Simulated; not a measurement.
# Se6Al4, r2SCAN: a self-consistent calculation at fixed positions

Program: an electronic-structure code (development build), plane waves with its own PAW datasets. The cell is disordered. It was generated, and needn't be a real material.

## Input

Lengths are in Å, energies in eV and positions fractional. Keys for the starting density, mixing and convergence are left out.

```yaml
crystal:
  lattice:
    - [7.680891, -0.428125, -0.801337]
    - [0.901799, 5.312132, 0.02912]
    - [-1.073051, -0.427612, 6.716583]
  atoms:
    - { symbol: Se, position: [0.861744, 0.813572, 0.910078] }
    - { symbol: Se, position: [0.125947, 0.164475, 0.865285] }
    - { symbol: Se, position: [0.95804, 0.188955, 0.412808] }
    - { symbol: Se, position: [0.325582, 0.029628, 0.343462] }
    - { symbol: Se, position: [0.15771, 0.543094, 0.21737] }
    - { symbol: Se, position: [0.675159, 0.836383, 0.247985] }
    - { symbol: Al, position: [0.461392, 0.877529, 0.780126] }
    - { symbol: Al, position: [0.106625, 0.654471, 0.638515] }
    - { symbol: Al, position: [0.627146, 0.457234, 0.532002] }
    - { symbol: Al, position: [0.481334, 0.389902, 0.039571] }
kpoints:
  mp_grid: { grid: [3, 4, 3], shift: [0.5, 0.0, 0.5] }
magnetization:
  spin_polarized: false
scf:
  occupations: { method: gaussian, width: 0.0521 }
  lower_state_search: "off"
hamiltonian:
  pseudopotentials: { kind: paw }
  xc: r2scan
basis:
  ecutwfc: 500
```

## Result

- Free energy: -35025.5976 eV per cell, -3502.5598 eV per atom (its zero depends on the PAW datasets)
- Energy extrapolated to zero smearing: -35025.5908 eV per cell
- Valence electrons: 108
- k-points at the start of the run: 19
- Spin: not polarised

Electrons near each atom are the smooth valence density's integral over a sphere (radii in Å: Se 1.40, Al 1.40). The spheres may overlap, only waves up to 11 Å⁻¹ are summed, and the values aren't ionic charges.

| Atom | Electrons |
|---|---|
| Se 1 | 14.72 |
| Se 2 | 14.73 |
| Se 3 | 14.72 |
| Se 4 | 14.68 |
| Se 5 | 14.69 |
| Se 6 | 14.70 |
| Al 7 | 1.60 |
| Al 8 | 1.54 |
| Al 9 | 1.53 |
| Al 10 | 1.54 |

Long-wave Fourier components of the smooth valence density, as the integral over the cell of the density times exp(-iG·r), in electrons:

| h k l | d, Å | Re | Im |
|---|---|---|---|
| 1 0 0 | 7.446 | 24.9 | -8.31 |
| 0 0 1 | 6.579 | 3.70 | -26.4 |
| 1 0 -1 | 5.679 | 10.8 | -5.72 |
| 0 1 0 | 5.346 | 22.6 | 2.07 |
| 1 1 0 | 4.549 | -25.3 | -8.06 |
| 1 0 1 | 4.416 | 1.35 | 11.6 |
| 0 1 -1 | 4.269 | -10.7 | 13.9 |
| 1 -1 0 | 4.163 | 19.2 | 17.8 |
| 1 1 -1 | 4.150 | -13.3 | 5.61 |
| 0 1 1 | 4.038 | 2.37 | 14.4 |
| 2 0 0 | 3.723 | -9.07 | -6.11 |
| 1 -1 -1 | 3.678 | 2.88 | -21.1 |
| 2 0 -1 | 3.652 | -0.93 | -21.1 |
| 1 1 1 | 3.434 | -7.28 | 29.1 |

This state isn't known to be the ground state.
